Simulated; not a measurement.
# Lu6MoPb2, PBE: a self-consistent calculation at fixed positions

Program: an electronic-structure code (development build), plane waves with its own PAW datasets. The cell is a known structure type with other elements put in, then strained and with its atoms displaced. It was generated, and needn't be a real material.

## Input

Lengths are in Å, energies in eV and positions fractional. Keys for the starting density, mixing and convergence are left out.

```yaml
crystal:
  lattice:
    - [3.890502, 6.878848, -0.18]
    - [-4.375903, 7.159094, -0.082277]
    - [-0.052501, -0.081352, 4.483018]
  atoms:
    - { symbol: Lu, position: [0.236249, 0.775219, 0.992244] }
    - { symbol: Lu, position: [0.771356, 0.998178, 0.016877] }
    - { symbol: Lu, position: [0.008492, 0.22728, 0.999379] }
    - { symbol: Mo, position: [0.996952, 0.998292, 0.5211] }
    - { symbol: Lu, position: [0.619342, 0.385295, 0.49149] }
    - { symbol: Lu, position: [0.394716, 0.000879, 0.500838] }
    - { symbol: Lu, position: [0.996136, 0.614062, 0.526664] }
    - { symbol: Pb, position: [0.341117, 0.316045, 0.977928] }
    - { symbol: Pb, position: [0.671686, 0.677872, 0.013546] }
kpoints:
  mp_grid: { grid: [3, 3, 4], shift: [0.0, 0.5, 0.5] }
magnetization:
  spin_polarized: false
scf:
  occupations: { method: fermi_dirac, width: 0.0106 }
  lower_state_search: "off"
hamiltonian:
  pseudopotentials: { kind: paw }
  xc: pbe
basis:
  ecutwfc: 420
```

## Result

- Free energy: -117164.8414 eV per cell, -13018.3157 eV per atom (its zero depends on the PAW datasets)
- Energy extrapolated to zero smearing: -117164.8394 eV per cell
- Valence electrons: 192
- k-points at the start of the run: 18
- Spin: not polarised

Electrons near each atom are the smooth valence density's integral over a sphere (radii in Å: Lu 1.40, Mo 1.40, Pb 1.40). The spheres may overlap, only waves up to 11 Å⁻¹ are summed, and the values aren't ionic charges.

| Atom | Electrons |
|---|---|
| Lu 1 | 22.89 |
| Lu 2 | 22.96 |
| Lu 3 | 22.88 |
| Mo 4 | 12.66 |
| Lu 5 | 22.69 |
| Lu 6 | 22.73 |
| Lu 7 | 22.70 |
| Pb 8 | 12.20 |
| Pb 9 | 12.21 |

Long-wave Fourier components of the smooth valence density, as its integral over the cell times exp(-iG·r), in electrons:

| h k l | d, Å | Re | Im |
|---|---|---|---|
| 0 1 0 | 7.333 | 20.6 | -0.06 |
| 1 1 0 | 7.003 | 13.4 | -1.07 |
| 1 0 0 | 6.903 | 16.1 | 1.50 |
| 0 0 1 | 4.480 | 10.4 | 3.34 |
| 1 2 0 | 4.189 | -10.9 | -9.47 |
| 1 -1 0 | 4.125 | -11.2 | -12.2 |
| 2 1 0 | 3.948 | -13.5 | 9.95 |
| 1 1 -1 | 3.841 | 15.6 | 0.40 |
| 1 0 -1 | 3.828 | 9.52 | -7.44 |
| 0 1 1 | 3.827 | 15.5 | -2.05 |
| 0 1 -1 | 3.818 | 19.0 | 2.61 |
| 1 1 1 | 3.710 | 12.4 | -3.28 |
| 1 0 1 | 3.691 | 20.3 | 2.02 |
| 0 2 0 | 3.667 | 4.16 | 0.56 |

This state isn't known to be the ground state.
